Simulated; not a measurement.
# La6Mg6Tl5N, LDA: a self-consistent calculation at fixed positions

Program: an electronic-structure code (development build), plane waves with its own PAW datasets. The cell is a crystal's, with a point defect. It was generated, and needn't be a real material.

## Input

Lengths are in Å, energies in eV and positions fractional. Keys for the starting density, mixing and convergence are left out.

```yaml
crystal:
  lattice:
    - [7.884825, -0.031857, 0.01252]
    - [-3.970002, 6.823039, 0.018914]
    - [0.015314, 0.035556, 9.635226]
  atoms:
    - { symbol: La, position: [0.429661, 0.002049, 0.014639] }
    - { symbol: La, position: [0.407989, 0.989257, 0.497867] }
    - { symbol: La, position: [0.573268, 0.559146, 0.004357] }
    - { symbol: La, position: [0.593183, 0.599821, 0.491725] }
    - { symbol: La, position: [0.985365, 0.439119, 0.01861] }
    - { symbol: La, position: [0.001914, 0.422669, 0.464073] }
    - { symbol: Mg, position: [0.722486, 0.966855, 0.239564] }
    - { symbol: Mg, position: [0.739393, 0.978033, 0.766008] }
    - { symbol: Mg, position: [0.255393, 0.21677, 0.256623] }
    - { symbol: Mg, position: [0.243559, 0.259831, 0.754416] }
    - { symbol: Mg, position: [0.995036, 0.749131, 0.244261] }
    - { symbol: Mg, position: [0.024562, 0.764989, 0.760379] }
    - { symbol: Tl, position: [0.989886, 0.015569, 0.990936] }
    - { symbol: Tl, position: [0.006741, 0.009356, 0.499891] }
    - { symbol: Tl, position: [0.660516, 0.310566, 0.268935] }
    - { symbol: Tl, position: [0.688487, 0.326877, 0.749675] }
    - { symbol: "N", position: [0.32392, 0.64676, 0.250465] }
    - { symbol: Tl, position: [0.314096, 0.6884, 0.772796] }
kpoints:
  mp_grid: { grid: [3, 3, 2], shift: [0.0, 0.0, 0.0] }
magnetization:
  spin_polarized: false
scf:
  occupations: { method: fermi_dirac }
  lower_state_search: "off"
hamiltonian:
  pseudopotentials: { kind: paw }
  xc: lda
basis:
  ecutwfc: 420
```

## Result

- Free energy: -103976.6192 eV per cell, -5776.4788 eV per atom (its zero depends on the PAW datasets)
- Energy extrapolated to zero smearing: -103976.4291 eV per cell
- Valence electrons: 196
- k-points at the start of the run: 10
- Spin: not polarised

Electrons near each atom are the smooth valence density's integral over a sphere (radii in Å: La 1.40, Mg 1.40, Tl 1.40, N 1.02). The spheres may overlap, only waves up to 11 Å⁻¹ are summed, and the values aren't ionic charges.

| Atom | Electrons |
|---|---|
| La 1 | 8.18 |
| La 2 | 8.17 |
| La 3 | 8.14 |
| La 4 | 8.13 |
| La 5 | 8.17 |
| La 6 | 8.16 |
| Mg 7 | 8.85 |
| Mg 8 | 8.89 |
| Mg 9 | 8.88 |
| Mg 10 | 8.83 |
| Mg 11 | 8.87 |
| Mg 12 | 8.93 |
| Tl 13 | 11.42 |
| Tl 14 | 11.45 |
| Tl 15 | 11.56 |
| Tl 16 | 11.41 |
| N 17 | 4.31 |
| Tl 18 | 11.50 |

Long-wave Fourier components of the smooth valence density, as its integral over the cell times exp(-iG·r), in electrons:

| h k l | d, Å | Re | Im |
|---|---|---|---|
| 0 0 1 | 9.635 | 2.82 | 2.80 |
| 1 -1 0 | 6.847 | 2.84 | -6.79 |
| 0 1 0 | 6.807 | 12.5 | -3.39 |
| 1 0 0 | 6.799 | 8.83 | 5.40 |
| 1 -1 -1 | 5.584 | 4.73 | 5.51 |
| 0 1 1 | 5.579 | -6.71 | 0.75 |
| 1 -1 1 | 5.579 | -7.69 | -0.91 |
| 1 0 1 | 5.572 | 6.16 | 1.20 |
| 0 1 -1 | 5.540 | 6.25 | 2.70 |
| 1 0 -1 | 5.538 | -6.30 | 0.85 |
| 0 0 2 | 4.817 | -22.8 | 9.32 |
| 1 -2 0 | 3.947 | 24.3 | 12.5 |
| 0 1 2 | 3.946 | 5.80 | -0.36 |
| 1 0 2 | 3.943 | 8.66 | -0.62 |

This state isn't known to be the ground state.
